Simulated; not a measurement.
# Ba2Zn2F8, r2SCAN: a self-consistent calculation at fixed positions

Program: an electronic-structure code (development build), plane waves with its own PAW datasets. The cell is strained, with displaced atoms. It was generated, and needn't be a real material.

## Input

Lengths are in Å, energies in eV and positions fractional. Keys for the starting density, mixing and convergence are left out.

```yaml
crystal:
  lattice:
    - [4.255851, -0.001282, -0.00297]
    - [2.130148, -7.358857, 0.005751]
    - [0.004137, 0.005815, -5.906422]
  atoms:
    - { symbol: Ba, position: [0.885113, 0.30215, 0.551679] }
    - { symbol: Ba, position: [0.153378, 0.717925, 0.032273] }
    - { symbol: Zn, position: [0.423424, 0.187179, 0.005559] }
    - { symbol: Zn, position: [0.60893, 0.814574, 0.496546] }
    - { symbol: F, position: [0.33551, 0.385372, 0.780051] }
    - { symbol: F, position: [0.706149, 0.606081, 0.300378] }
    - { symbol: F, position: [0.333952, 0.327467, 0.253448] }
    - { symbol: F, position: [0.669443, 0.673649, 0.758278] }
    - { symbol: F, position: [0.473003, 0.058999, 0.658138] }
    - { symbol: F, position: [0.540168, 0.925103, 0.175196] }
    - { symbol: F, position: [0.91669, 0.148385, 0.989103] }
    - { symbol: F, position: [0.069804, 0.844219, 0.479686] }
kpoints:
  mp_grid: { grid: [5, 3, 3], shift: [0.5, 0.0, 0.5] }
magnetization:
  spin_polarized: false
scf:
  occupations: { method: methfessel_paxton, width: 0.0195 }
  lower_state_search: "off"
hamiltonian:
  pseudopotentials: { kind: paw }
  xc: r2scan
basis:
  ecutwfc: 500
```

## Result

- Free energy: -25075.3982 eV per cell, -2089.6165 eV per atom (its zero depends on the PAW datasets)
- Energy extrapolated to zero smearing: -25075.3982 eV per cell
- Valence electrons: 100
- k-points at the start of the run: 23
- Spin: not polarised

Electrons near each atom are the smooth valence density's integral over a sphere (radii in Å: Ba 1.40, Zn 1.40, F 0.96). The spheres may overlap, only waves up to 11 Å⁻¹ are summed, and the values aren't ionic charges.

| Atom | Electrons |
|---|---|
| Ba 1 | 7.32 |
| Ba 2 | 7.30 |
| Zn 3 | 11.69 |
| Zn 4 | 11.81 |
| F 5 | 6.76 |
| F 6 | 6.76 |
| F 7 | 6.78 |
| F 8 | 6.77 |
| F 9 | 6.73 |
| F 10 | 6.75 |
| F 11 | 6.72 |
| F 12 | 6.73 |

Long-wave Fourier components of the smooth valence density, as its integral over the cell times exp(-iG·r), in electrons:

| h k l | d, Å | Re | Im |
|---|---|---|---|
| 0 1 0 | 7.358 | 7.91 | 0.78 |
| 0 0 1 | 5.906 | -1.05 | -0.32 |
| 0 1 -1 | 4.611 | -4.34 | -15.9 |
| 0 1 1 | 4.602 | 5.73 | -17.4 |
| 1 1 0 | 4.089 | -21.5 | 1.71 |
| 1 0 0 | 4.088 | -21.1 | 2.48 |
| 0 2 0 | 3.679 | -21.5 | 1.95 |
| 1 0 1 | 3.364 | -1.23 | -11.8 |
| 1 1 1 | 3.363 | 3.07 | 13.5 |
| 1 1 -1 | 3.361 | 4.25 | 10.9 |
| 1 0 -1 | 3.358 | -1.55 | -10.8 |
| 1 2 0 | 3.216 | 9.36 | 0.10 |
| 1 -1 0 | 3.214 | 10.1 | -0.72 |
| 0 2 -1 | 3.126 | -7.18 | -20.0 |

This state isn't known to be the ground state.
